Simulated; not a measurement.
# F6SnTl2Rh, PBE: a self-consistent calculation at fixed positions

Program: an electronic-structure code (development build), plane waves with its own PAW datasets. The cell is a known structure type with other elements put in, then strained and with its atoms displaced. It was generated, and needn't be a real material.

## Input

Lengths are in Å, energies in eV and positions fractional. Keys for the starting density, mixing and convergence are left out.

```yaml
crystal:
  lattice:
    - [0.142739, 4.122109, 4.134676]
    - [4.398805, -0.069948, 4.347363]
    - [4.328571, 4.264562, 0.000286]
  atoms:
    - { symbol: F, position: [0.774257, 0.217667, 0.232038] }
    - { symbol: F, position: [0.252504, 0.753831, 0.238903] }
    - { symbol: F, position: [0.23565, 0.765315, 0.741687] }
    - { symbol: F, position: [0.771131, 0.224348, 0.780859] }
    - { symbol: F, position: [0.242606, 0.227258, 0.750343] }
    - { symbol: F, position: [0.76829, 0.760041, 0.222288] }
    - { symbol: Sn, position: [0.517714, 0.494733, 0.494011] }
    - { symbol: Tl, position: [0.244702, 0.252168, 0.259499] }
    - { symbol: Tl, position: [0.757416, 0.759124, 0.741132] }
    - { symbol: Rh, position: [0.990658, 0.990933, 0.006413] }
kpoints:
  mp_grid: { grid: [4, 4, 4], shift: [0.5, 0.5, 0.0] }
magnetization:
  spin_polarized: false
scf:
  occupations: { method: fermi_dirac }
  lower_state_search: "off"
hamiltonian:
  pseudopotentials: { kind: paw }
  xc: pbe
basis:
  ecutwfc: 420
```

## Result

- Free energy: -40164.1023 eV per cell, -4016.4102 eV per atom (its zero depends on the PAW datasets)
- Energy extrapolated to zero smearing: -40164.0423 eV per cell
- Valence electrons: 99
- k-points at the start of the run: 32
- Spin: not polarised

Electrons near each atom are the smooth valence density's integral over a sphere (radii in Å: F 0.96, Sn 1.40, Tl 1.40, Rh 1.40). The spheres may overlap, only waves up to 11 Å⁻¹ are summed, and the values aren't ionic charges.

| Atom | Electrons |
|---|---|
| F 1 | 6.73 |
| F 2 | 6.71 |
| F 3 | 6.70 |
| F 4 | 6.76 |
| F 5 | 6.69 |
| F 6 | 6.76 |
| Sn 7 | 12.18 |
| Tl 8 | 11.13 |
| Tl 9 | 11.13 |
| Rh 10 | 16.80 |

Long-wave Fourier components of the smooth valence density, as its integral over the cell times exp(-iG·r), in electrons:

| h k l | d, Å | Re | Im |
|---|---|---|---|
| 0 1 0 | 5.046 | 7.91 | 0.62 |
| 0 0 1 | 4.938 | 5.11 | -0.93 |
| 1 1 1 | 4.934 | 6.17 | 1.57 |
| 1 0 0 | 4.719 | 7.16 | 1.83 |
| 0 1 1 | 4.288 | 17.7 | 1.64 |
| 1 1 0 | 4.233 | 17.6 | 1.61 |
| 1 0 1 | 4.224 | 17.8 | 2.53 |
| 1 2 1 | 3.091 | 22.9 | -2.86 |
| 0 1 -1 | 3.069 | 22.6 | -0.65 |
| 1 1 2 | 3.038 | 22.4 | 1.00 |
| 1 -1 0 | 2.981 | 22.0 | 0.81 |
| 1 0 -1 | 2.939 | 21.3 | 2.13 |
| 2 1 1 | 2.917 | 21.1 | 1.18 |
| 1 2 0 | 2.624 | 1.35 | 2.12 |

This state isn't known to be the ground state.
